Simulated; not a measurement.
# Bi2Cl4Cu2S2, PBE: a self-consistent calculation at fixed positions

Program: an electronic-structure code (development build), plane waves with its own PAW datasets. The cell is a slab in vacuum. It was generated, and needn't be a real material.

## Input

Lengths are in Å, energies in eV and positions fractional. Keys for the starting density, mixing and convergence are left out.

```yaml
crystal:
  lattice:
    - [10.604149, 0.0, 0.0]
    - [0.538907, -3.893589, 0.0]
    - [0.0, 0.0, 15.87601]
  atoms:
    - { symbol: Bi, position: [0.525641, 0.162709, 0.215313] }
    - { symbol: Bi, position: [0.911985, 0.450292, 0.310753] }
    - { symbol: Cl, position: [0.29048, 0.237827, 0.147051] }
    - { symbol: Cl, position: [0.768845, 0.485967, 0.182901] }
    - { symbol: Cl, position: [0.524417, 0.575927, 0.043004] }
    - { symbol: Cl, position: [0.044992, 0.347612, 0.023929] }
    - { symbol: Cu, position: [0.219925, 0.747286, 0.273029] }
    - { symbol: Cu, position: [0.873449, 0.930901, 0.085963] }
    - { symbol: S, position: [0.423137, 0.706061, 0.303217] }
    - { symbol: S, position: [0.00638, 0.910777, 0.228632] }
kpoints:
  mp_grid: { grid: [2, 5, 1], shift: [0.0, 0.0, 0.0] }
magnetization:
  spin_polarized: false
scf:
  occupations: { method: fermi_dirac }
  lower_state_search: "off"
hamiltonian:
  pseudopotentials: { kind: paw }
  xc: pbe
basis:
  ecutwfc: 420
```

## Result

- Free energy: -44166.5319 eV per cell, -4416.6532 eV per atom (its zero depends on the PAW datasets)
- Energy extrapolated to zero smearing: -44166.4735 eV per cell
- Valence electrons: 108
- k-points at the start of the run: 6
- Spin: not polarised

Electrons near each atom are the smooth valence density's integral over a sphere (radii in Å: Bi 1.40, Cl 1.28, Cu 1.40, S 1.32). The spheres may overlap, only waves up to 11 Å⁻¹ are summed, and the values aren't ionic charges.

| Atom | Electrons |
|---|---|
| Bi 1 | 12.61 |
| Bi 2 | 12.79 |
| Cl 3 | 6.10 |
| Cl 4 | 6.20 |
| Cl 5 | 6.04 |
| Cl 6 | 6.03 |
| Cu 7 | 18.34 |
| Cu 8 | 17.87 |
| S 9 | 5.35 |
| S 10 | 5.29 |

Long-wave Fourier components of the smooth valence density, as its integral over the cell times exp(-iG·r), in electrons:

| h k l | d, Å | Re | Im |
|---|---|---|---|
| 0 0 1 | 15.876 | 30.5 | -81.5 |
| 1 0 0 | 10.504 | 13.9 | 0.82 |
| 1 0 1 | 8.760 | 0.73 | 3.36 |
| 1 0 -1 | 8.760 | 9.17 | 17.3 |
| 0 0 2 | 7.938 | -34.1 | -21.3 |
| 1 0 2 | 6.333 | 17.6 | 15.6 |
| 1 0 -2 | 6.333 | -7.50 | 14.0 |
| 0 0 3 | 5.292 | 10.5 | 12.4 |
| 2 0 0 | 5.252 | 7.14 | 20.3 |
| 2 0 1 | 4.986 | 20.9 | 7.42 |
| 2 0 -1 | 4.986 | -7.16 | 6.87 |
| 1 0 3 | 4.726 | 33.5 | -15.3 |
| 1 0 -3 | 4.726 | -8.14 | 3.38 |
| 2 0 2 | 4.380 | 16.9 | 1.40 |

This state isn't known to be the ground state.
